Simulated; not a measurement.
# Hg4Br4S4Cu4, a composed functional: a self-consistent calculation at fixed positions

Program: an electronic-structure code (development build), plane waves with its own PAW datasets. The cell is strained, with displaced atoms. It was generated, and needn't be a real material.

## Input

Lengths are in Å, energies in eV and positions fractional. Keys for the starting density, mixing and convergence are left out.

```yaml
crystal:
  lattice:
    - [10.02547, 0.059315, -0.120955]
    - [0.054425, 9.199567, -0.058698]
    - [-0.050006, -0.026448, 4.200735]
  atoms:
    - { symbol: Hg, position: [0.255064, 0.232806, 0.543481] }
    - { symbol: Hg, position: [0.743276, 0.770372, 0.508158] }
    - { symbol: Br, position: [0.243057, 0.992977, 0.015009] }
    - { symbol: Br, position: [0.752438, 0.015865, 0.006941] }
    - { symbol: Hg, position: [0.50284, 0.499395, 0.502489] }
    - { symbol: Hg, position: [0.999495, 0.503339, 0.501661] }
    - { symbol: S, position: [0.470172, 0.23808, 0.535235] }
    - { symbol: S, position: [0.513111, 0.75875, 0.533612] }
    - { symbol: S, position: [0.993414, 0.764298, 0.528481] }
    - { symbol: S, position: [0.00408, 0.232477, 0.501998] }
    - { symbol: Br, position: [0.251473, 0.535005, 0.047201] }
    - { symbol: Br, position: [0.766392, 0.461215, 0.989933] }
    - { symbol: Cu, position: [0.584312, 0.207088, 0.99242] }
    - { symbol: Cu, position: [0.420575, 0.801919, 0.00071] }
    - { symbol: Cu, position: [0.076882, 0.801365, 0.004589] }
    - { symbol: Cu, position: [0.91996, 0.216034, 0.027082] }
kpoints:
  mp_grid: { grid: [2, 2, 4], shift: [0.0, 0.5, 0.5] }
magnetization:
  spin_polarized: false
scf:
  occupations: { method: fermi_dirac, width: 0.0203 }
  lower_state_search: "off"
hamiltonian:
  pseudopotentials: { kind: paw }
  xc: { exchange: b88, correlation: lda }
basis:
  ecutwfc: 420
```

## Result

- Free energy: -97494.8190 eV per cell, -6093.4262 eV per atom (its zero depends on the PAW datasets)
- Energy extrapolated to zero smearing: -97494.8190 eV per cell
- Valence electrons: 208
- k-points at the start of the run: 8
- Spin: not polarised

Electrons near each atom are the smooth valence density's integral over a sphere (radii in Å: Hg 1.40, Br 1.40, S 1.32, Cu 1.40). The spheres may overlap, only waves up to 11 Å⁻¹ are summed, and the values aren't ionic charges.

| Atom | Electrons |
|---|---|
| Hg 1 | 18.76 |
| Hg 2 | 18.63 |
| Br 3 | 6.18 |
| Br 4 | 6.18 |
| Hg 5 | 18.59 |
| Hg 6 | 18.58 |
| S 7 | 5.65 |
| S 8 | 5.54 |
| S 9 | 5.47 |
| S 10 | 5.45 |
| Br 11 | 6.08 |
| Br 12 | 6.09 |
| Cu 13 | 18.41 |
| Cu 14 | 18.44 |
| Cu 15 | 18.53 |
| Cu 16 | 18.58 |

Long-wave Fourier components of the smooth valence density, as its integral over the cell times exp(-iG·r), in electrons:

| h k l | d, Å | Re | Im |
|---|---|---|---|
| 1 0 0 | 10.023 | 0.12 | 0.67 |
| 0 1 0 | 9.198 | -10.7 | -1.06 |
| 1 1 0 | 6.817 | -1.48 | -1.40 |
| 1 -1 0 | 6.738 | -0.14 | -0.86 |
| 2 0 0 | 5.011 | 33.5 | 0.91 |
| 0 2 0 | 4.599 | -53.7 | 4.09 |
| 2 1 0 | 4.422 | -20.5 | 0.25 |
| 2 -1 0 | 4.379 | -27.7 | -3.38 |
| 0 0 1 | 4.200 | 6.45 | 3.63 |
| 1 2 0 | 4.199 | 7.38 | -0.64 |
| 1 -2 0 | 4.162 | -6.14 | -2.08 |
| 1 0 -1 | 3.907 | -0.62 | 4.72 |
| 1 0 1 | 3.841 | 3.88 | -4.25 |
| 0 1 -1 | 3.838 | 41.4 | -1.67 |

This state isn't known to be the ground state.
